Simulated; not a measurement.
# SmS2Rb, r2SCAN: a self-consistent calculation at fixed positions

Program: an electronic-structure code (development build), plane waves with its own PAW datasets. The cell is strained, with displaced atoms. It was generated, and needn't be a real material.

## Input

Lengths are in Å, energies in eV and positions fractional. Keys for the starting density, mixing and convergence are left out.

```yaml
crystal:
  lattice:
    - [2.018795, 3.586682, 0.004427]
    - [-2.099173, 3.633088, -0.0473]
    - [0.122015, -2.452156, 7.540065]
  atoms:
    - { symbol: Sm, position: [0.487132, 0.510401, 0.498484] }
    - { symbol: S, position: [0.237155, 0.209566, 0.689256] }
    - { symbol: S, position: [0.770006, 0.759965, 0.30198] }
    - { symbol: Rb, position: [0.003801, 0.038512, 0.016206] }
kpoints:
  mp_grid: { grid: [5, 5, 3], shift: [0.0, 0.5, 0.5] }
magnetization:
  spin_polarized: false
scf:
  occupations: { method: fermi_dirac, width: 0.1211 }
hamiltonian:
  pseudopotentials: { kind: paw }
  xc: r2scan
basis:
  ecutwfc: 500
```

## Result

- Free energy: -13350.7808 eV per cell, -3337.6952 eV per atom (its zero depends on the PAW datasets)
- Energy extrapolated to zero smearing: -13350.6382 eV per cell
- Valence electrons: 37
- k-points at the start of the run: 38
- Spin: not polarised

Electrons near each atom are the smooth valence density's integral over a sphere (radii in Å: Sm 1.40, S 1.32, Rb 1.40). The spheres may overlap, only waves up to 11 Å⁻¹ are summed, and the values aren't ionic charges.

| Atom | Electrons |
|---|---|
| Sm 1 | 13.62 |
| S 2 | 5.39 |
| S 3 | 5.41 |
| Rb 4 | 7.49 |

Long-wave Fourier components of the smooth valence density, as its integral over the cell times exp(-iG·r), in electrons:

| h k l | d, Å | Re | Im |
|---|---|---|---|
| 0 0 1 | 7.524 | -10.2 | -1.01 |
| 0 0 2 | 3.762 | 9.92 | -1.18 |
| 1 1 -1 | 3.570 | -4.30 | -0.87 |
| 0 1 0 | 3.550 | -3.88 | -0.43 |
| 1 0 0 | 3.508 | -4.07 | -0.93 |
| 0 1 -1 | 3.467 | 8.02 | -1.89 |
| 1 1 0 | 3.426 | 7.99 | -1.61 |
| 1 0 -1 | 3.364 | 8.03 | 1.38 |
| 1 1 -2 | 3.056 | 18.1 | -0.21 |
| 1 0 1 | 3.022 | 17.8 | 0.29 |
| 0 1 1 | 3.003 | 17.3 | -1.29 |
| 0 1 -2 | 2.858 | -1.72 | 0.65 |
| 1 1 1 | 2.803 | -1.79 | -1.27 |
| 1 0 -2 | 2.765 | -1.66 | -0.06 |

This state isn't known to be the ground state.
